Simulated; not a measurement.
# YO2Co, a composed functional: a self-consistent calculation at fixed positions

Program: an electronic-structure code (development build), plane waves with its own PAW datasets. The cell is a known structure type with other elements put in, at an estimated volume. It was generated, and needn't be a real material.

## Input

Lengths are in Å, energies in eV and positions fractional. Keys for the starting density, mixing and convergence are left out.

```yaml
crystal:
  lattice:
    - [3.17287902, 0.0, 0.0]
    - [-1.58643951, 2.74779599, 0.0]
    - [-1.58643951, 0.91592867, 6.46944398]
  atoms:
    - { symbol: "Y", position: [0.0, 0.0, 0.0] }
    - { symbol: O, position: [0.1112, 0.8888, 0.3336] }
    - { symbol: O, position: [0.8888, 0.1112, 0.6664] }
    - { symbol: Co, position: [0.5, 0.5, 0.5], spin: 3.0 }
kpoints:
  mp_grid: { grid: [4, 4, 2], shift: [0, 0, 0] }
magnetization:
  spin_polarized: true
scf:
  occupations: { method: fermi_dirac }
hamiltonian:
  pseudopotentials: { kind: paw }
  xc:
    exchange: hjs_pbesol
    correlation: pbesol
    exx: { coeff: 0.201, omega: 0.181 }
basis:
  ecutwfc: 420
```

## Result

The hybrid ran on the mesh above. Its free energy and density were then corrected to a 7×7×3 mesh, by adding the change that a PBEsol run showed between the two meshes.

- Free energy: -10032.7633 eV per cell, -2508.1908 eV per atom (its zero depends on the PAW datasets)
- Valence electrons: 40
- Spin: collinear
- Total spin moment of the cell: about 3.4 μB

Electrons near each atom are the smooth valence density's integral over a sphere (radii in Å: Y 1.40, O 0.95, Co 1.39). The spheres may overlap, only waves up to 11 Å⁻¹ are summed, and the values aren't ionic charges. The spin moments are the program's own, from other spheres that don't overlap.

| Atom | Electrons | Spin moment, μB |
|---|---|---|
| Y 1 | 9.20 | 0.01 |
| O 2 | 5.68 | 0.17 |
| O 3 | 5.68 | 0.17 |
| Co 4 | 16.29 | 2.78 |

Long-wave Fourier components of the smooth valence density, as its integral over the cell times exp(-iG·r), in electrons:

| h k l | d, Å | Re | Im |
|---|---|---|---|
| 0 0 1 | 6.469 | -12.4 | 0.00 |
| 0 0 2 | 3.235 | 13.7 | 0.00 |
| 1 0 0 | 2.721 | -0.58 | 0.00 |
| 0 1 0 | 2.721 | -0.61 | 0.00 |
| 1 -1 -1 | 2.721 | -0.55 | 0.00 |
| 0 1 1 | 2.644 | 17.5 | 0.00 |
| 1 0 -1 | 2.644 | 17.5 | 0.00 |
| 1 -1 0 | 2.644 | 17.5 | 0.00 |
| 1 0 1 | 2.391 | 7.78 | 0.00 |
| 1 -1 -2 | 2.391 | 7.81 | 0.00 |
| 0 1 -1 | 2.391 | 7.81 | 0.00 |
| 0 1 2 | 2.243 | -13.5 | 0.00 |
| 1 0 -2 | 2.243 | -13.5 | 0.00 |
| 1 -1 1 | 2.243 | -13.4 | 0.00 |

This state isn't known to be the ground state.
